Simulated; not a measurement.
# KCdO6N2, BLYP: a self-consistent calculation at fixed positions

Program: an electronic-structure code (development build), plane waves with its own PAW datasets. The cell is a crystal's, with a point defect. It was generated, and needn't be a real material.

## Input

Lengths are in Å, energies in eV and positions fractional. Keys for the starting density, mixing and convergence are left out.

```yaml
crystal:
  lattice:
    - [3.839122, 2.217628, 3.085862]
    - [-3.830862, 2.213172, 3.078771]
    - [0.000271, -4.425617, 3.078586]
  atoms:
    - { symbol: K, position: [0.655452, 0.652925, 0.648132] }
    - { symbol: Cd, position: [0.119601, 0.089544, 0.096237] }
    - { symbol: O, position: [0.92927, 0.151502, 0.691574] }
    - { symbol: O, position: [0.675642, 0.927372, 0.160145] }
    - { symbol: O, position: [0.152782, 0.669341, 0.929849] }
    - { symbol: "N", position: [0.117916, 0.168238, 0.562697] }
    - { symbol: "N", position: [0.569847, 0.120287, 0.187346] }
    - { symbol: O, position: [0.323997, 0.170048, 0.680301] }
    - { symbol: O, position: [0.678984, 0.325728, 0.16395] }
    - { symbol: O, position: [0.160314, 0.68187, 0.33102] }
kpoints:
  mp_grid: { grid: [4, 4, 4], shift: [0.0, 0.0, 0.0] }
magnetization:
  spin_polarized: false
scf:
  occupations: { method: fermi_dirac }
  lower_state_search: "off"
hamiltonian:
  pseudopotentials: { kind: paw }
  xc: blyp
basis:
  ecutwfc: 420
```

## Result

- Free energy: -13987.8635 eV per cell, -1398.7863 eV per atom (its zero depends on the PAW datasets)
- Energy extrapolated to zero smearing: -13987.7434 eV per cell
- Valence electrons: 75
- k-points at the start of the run: 36
- Spin: not polarised

Electrons near each atom are the smooth valence density's integral over a sphere (radii in Å: K 1.40, Cd 1.40, O 0.95, N 1.02). The spheres may overlap, only waves up to 11 Å⁻¹ are summed, and the values aren't ionic charges.

| Atom | Electrons |
|---|---|
| K 1 | 7.77 |
| Cd 2 | 18.45 |
| O 3 | 5.95 |
| O 4 | 6.03 |
| O 5 | 5.24 |
| N 6 | 5.93 |
| N 7 | 6.18 |
| O 8 | 5.87 |
| O 9 | 5.89 |
| O 10 | 5.22 |

Long-wave Fourier components of the smooth valence density, as its integral over the cell times exp(-iG·r), in electrons:

| h k l | d, Å | Re | Im |
|---|---|---|---|
| 1 0 0 | 5.401 | 11.6 | -8.85 |
| 0 0 1 | 5.390 | 11.4 | -8.20 |
| 0 1 0 | 5.389 | 18.7 | -11.7 |
| 1 0 -1 | 3.836 | 5.93 | -4.37 |
| 1 -1 0 | 3.835 | 12.0 | -2.44 |
| 0 1 -1 | 3.833 | 11.9 | 4.38 |
| 1 1 0 | 3.795 | 4.76 | -11.8 |
| 1 0 1 | 3.795 | 5.77 | -4.87 |
| 0 1 1 | 3.790 | 8.12 | -11.7 |
| 1 1 -1 | 3.126 | -0.25 | 5.03 |
| 1 -1 1 | 3.125 | -3.66 | 4.66 |
| 1 -1 -1 | 3.125 | 2.61 | -10.6 |
| 1 1 1 | 3.081 | 11.5 | -5.16 |
| 2 0 0 | 2.701 | -6.52 | -28.6 |

This state isn't known to be the ground state.
